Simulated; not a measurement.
# Cr2O2Br2, r2SCAN +U: a self-consistent calculation at fixed positions

Program: an electronic-structure code (development build), plane waves with its own PAW datasets. The cell is strained, with displaced atoms. It was generated, and needn't be a real material.

## Input

Lengths are in Å, energies in eV and positions fractional. Keys for the starting density, mixing and convergence are left out.

```yaml
crystal:
  lattice:
    - [3.881774, -0.000916, -0.029508]
    - [-0.000766, 3.216286, -0.021566]
    - [-0.06386, -0.055783, 8.557333]
  atoms:
    - { symbol: Cr, position: [0.25885, 0.259218, 0.099862] }
    - { symbol: Cr, position: [0.753478, 0.755744, 0.89921] }
    - { symbol: O, position: [0.256812, 0.751706, 0.962761] }
    - { symbol: O, position: [0.769938, 0.267783, 0.030929] }
    - { symbol: Br, position: [0.239321, 0.757258, 0.324064] }
    - { symbol: Br, position: [0.763031, 0.259026, 0.682391] }
kpoints:
  mp_grid: { grid: [5, 6, 2], shift: [0.0, 0.0, 0.0] }
magnetization:
  spin_polarized: true
scf:
  occupations: { method: fermi_dirac }
hamiltonian:
  pseudopotentials: { kind: paw }
  xc: r2scan
  hubbard:
    projectors: all-electron-ortho-atomic
    sites:
      - { species: Cr, l: d, u_eff: 6.25 }
      - { species: O, l: p, u_eff: 5.73 }
basis:
  ecutwfc: 500
```

## Result

- Free energy: -13482.9944 eV per cell, -2247.1657 eV per atom (its zero depends on the PAW datasets)
- Energy extrapolated to zero smearing: -13482.9944 eV per cell
- Valence electrons: 54
- k-points at the start of the run: 32
- Spin: collinear
- Total spin moment of the cell: about 6.0 μB

Electrons near each atom are the smooth valence density's integral over a sphere (radii in Å: Cr 1.40, O 0.95, Br 1.40). The spheres may overlap, only waves up to 11 Å⁻¹ are summed, and the values aren't ionic charges. The spin moments are the program's own, from other spheres that don't overlap.

| Atom | Electrons | Spin moment, μB |
|---|---|---|
| Cr 1 | 13.51 | 2.60 |
| Cr 2 | 13.66 | 2.55 |
| O 3 | 5.92 | -0.07 |
| O 4 | 5.94 | -0.06 |
| Br 5 | 6.18 | -0.10 |
| Br 6 | 6.21 | -0.08 |

Long-wave Fourier components of the smooth valence density, as its integral over the cell times exp(-iG·r), in electrons:

| h k l | d, Å | Re | Im |
|---|---|---|---|
| 0 0 1 | 8.556 | 27.0 | 0.41 |
| 0 0 2 | 4.278 | 10.5 | 0.67 |
| 1 0 0 | 3.881 | 0.69 | -0.01 |
| 1 0 -1 | 3.555 | 16.3 | -0.21 |
| 1 0 1 | 3.515 | -16.3 | 0.45 |
| 0 1 0 | 3.216 | -0.74 | 0.04 |
| 0 1 -1 | 3.024 | 6.86 | -0.48 |
| 0 1 1 | 2.997 | -8.10 | 0.22 |
| 1 0 -2 | 2.896 | 9.31 | -0.47 |
| 1 0 2 | 2.853 | -9.35 | 0.20 |
| 0 0 3 | 2.852 | 6.59 | 0.07 |
| 0 1 -2 | 2.587 | 22.0 | -1.18 |
| 0 1 2 | 2.554 | -22.5 | 1.01 |
| 1 -1 0 | 2.477 | 4.43 | 0.16 |

This state isn't known to be the ground state.
